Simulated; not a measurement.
# Tl2Cr2Cl6, r2SCAN: a self-consistent calculation at fixed positions

Program: an electronic-structure code (development build), plane waves with its own PAW datasets. The cell is a known structure type with other elements put in, then strained and with its atoms displaced. It was generated, and needn't be a real material.

## Input

Lengths are in Å, energies in eV and positions fractional. Keys for the starting density, mixing and convergence are left out.

```yaml
crystal:
  lattice:
    - [3.582854, 6.172272, -0.128383]
    - [-3.517642, 6.134622, 0.009178]
    - [-0.117996, -0.059035, 5.943577]
  atoms:
    - { symbol: Tl, position: [0.317565, 0.380778, 0.738868] }
    - { symbol: Tl, position: [0.667017, 0.667155, 0.261567] }
    - { symbol: Cr, position: [0.017358, 0.999338, 0.980825] }
    - { symbol: Cr, position: [0.007064, 0.954996, 0.544878] }
    - { symbol: Cl, position: [0.141393, 0.726984, 0.27343] }
    - { symbol: Cl, position: [0.291205, 0.92089, 0.798872] }
    - { symbol: Cl, position: [0.157597, 0.155915, 0.292369] }
    - { symbol: Cl, position: [0.859858, 0.314197, 0.741272] }
    - { symbol: Cl, position: [0.70217, 0.135989, 0.244261] }
    - { symbol: Cl, position: [0.848203, 0.839917, 0.798459] }
kpoints:
  mp_grid: { grid: [3, 3, 3], shift: [0.5, 0.0, 0.5] }
magnetization:
  spin_polarized: false
scf:
  occupations: { method: fermi_dirac, width: 0.1411 }
  lower_state_search: "off"
hamiltonian:
  pseudopotentials: { kind: paw }
  xc: r2scan
basis:
  ecutwfc: 500
```

## Result

- Free energy: -36191.5677 eV per cell, -3619.1568 eV per atom (its zero depends on the PAW datasets)
- Energy extrapolated to zero smearing: -36191.2896 eV per cell
- Valence electrons: 96
- k-points at the start of the run: 14
- Spin: not polarised

Electrons near each atom are the smooth valence density's integral over a sphere (radii in Å: Tl 1.40, Cr 1.40, Cl 1.28). The spheres may overlap, only waves up to 11 Å⁻¹ are summed, and the values aren't ionic charges.

| Atom | Electrons |
|---|---|
| Tl 1 | 11.08 |
| Tl 2 | 11.07 |
| Cr 3 | 13.70 |
| Cr 4 | 13.48 |
| Cl 5 | 6.38 |
| Cl 6 | 6.41 |
| Cl 7 | 6.22 |
| Cl 8 | 6.26 |
| Cl 9 | 6.23 |
| Cl 10 | 6.34 |

Long-wave Fourier components of the smooth valence density, as its integral over the cell times exp(-iG·r), in electrons:

| h k l | d, Å | Re | Im |
|---|---|---|---|
| 1 0 0 | 6.174 | 26.0 | -2.62 |
| 1 1 0 | 6.152 | 22.3 | 0.92 |
| 0 1 0 | 6.121 | 23.6 | 4.26 |
| 0 0 1 | 5.939 | -0.10 | 4.60 |
| 1 0 -1 | 4.377 | -10.4 | -5.10 |
| 1 1 -1 | 4.315 | 9.97 | -6.43 |
| 0 1 1 | 4.315 | 12.0 | 1.09 |
| 1 1 1 | 4.232 | -8.05 | 0.93 |
| 0 1 -1 | 4.212 | -5.21 | -2.32 |
| 1 0 1 | 4.190 | 10.1 | 6.36 |
| 2 1 0 | 3.567 | 27.8 | -0.87 |
| 1 -1 0 | 3.548 | 29.2 | -4.06 |
| 1 2 0 | 3.536 | 25.0 | -0.15 |
| 2 1 -1 | 3.108 | -3.20 | -7.07 |

This state isn't known to be the ground state.
